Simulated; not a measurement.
# Ge2ThRu2, a composed functional: a self-consistent calculation at fixed positions

Program: an electronic-structure code (development build), plane waves with its own PAW datasets. The cell is strained, with displaced atoms. It was generated, and needn't be a real material.

## Input

Lengths are in Å, energies in eV and positions fractional. Keys for the starting density, mixing and convergence are left out.

```yaml
crystal:
  lattice:
    - [0.118051, 4.19368, -0.083606]
    - [4.021072, 0.118051, 0.100838]
    - [1.952003, 2.253334, -5.136909]
  atoms:
    - { symbol: Ge, position: [0.392208, 0.389354, 0.246962] }
    - { symbol: Ge, position: [0.599474, 0.633159, 0.749573] }
    - { symbol: Th, position: [0.016445, 0.016362, 0.98828] }
    - { symbol: Ru, position: [0.732262, 0.250377, 0.514129] }
    - { symbol: Ru, position: [0.251959, 0.76593, 0.494938] }
kpoints:
  mp_grid: { grid: [3, 3, 3], shift: [0, 0, 0] }
magnetization:
  spin_polarized: false
scf:
  occupations: { method: fermi_dirac }
hamiltonian:
  pseudopotentials: { kind: paw }
  xc:
    exchange: pbe
    correlation: pbe
    exx: { coeff: 0.158, omega: 0.29 }
basis:
  ecutwfc: 420
```

## Result

The hybrid ran on the mesh above. Its free energy and density were then corrected to a 5×5×4 mesh, by adding the change that a PBE run showed between the two meshes.

- Free energy: -33588.7351 eV per cell, -6717.7470 eV per atom (its zero depends on the PAW datasets)
- Valence electrons: 72
- k-points at the start of the run: 14
- Spin: not polarised

Electrons near each atom are the smooth valence density's integral over a sphere (radii in Å: Ge 1.40, Th 1.40, Ru 1.40). The spheres may overlap, only waves up to 11 Å⁻¹ are summed, and the values aren't ionic charges.

| Atom | Electrons |
|---|---|
| Ge 1 | 13.58 |
| Ge 2 | 13.72 |
| Th 3 | 8.53 |
| Ru 4 | 15.51 |
| Ru 5 | 15.49 |

Long-wave Fourier components of the smooth valence density, as the integral over the cell of the density times exp(-iG·r), in electrons:

| h k l | d, Å | Re | Im |
|---|---|---|---|
| 0 0 1 | 5.138 | -18.7 | 1.36 |
| 1 0 1 | 3.933 | -7.54 | -0.69 |
| 1 0 0 | 3.822 | -13.2 | -1.14 |
| 0 1 0 | 3.802 | -8.88 | 0.47 |
| 0 1 1 | 3.676 | -9.29 | 0.72 |
| 1 1 1 | 2.986 | 3.48 | -0.56 |
| 1 -1 0 | 2.815 | 3.53 | -0.05 |
| 1 0 2 | 2.706 | 18.3 | 0.81 |
| 0 1 -1 | 2.671 | 13.3 | -1.47 |
| 1 0 -1 | 2.599 | 15.3 | -0.15 |
| 1 1 0 | 2.590 | 21.8 | -0.68 |
| 1 1 2 | 2.573 | 16.6 | -1.07 |
| 0 0 2 | 2.569 | 1.06 | -0.94 |
| 0 1 2 | 2.544 | 13.7 | -0.36 |

This state isn't known to be the ground state.
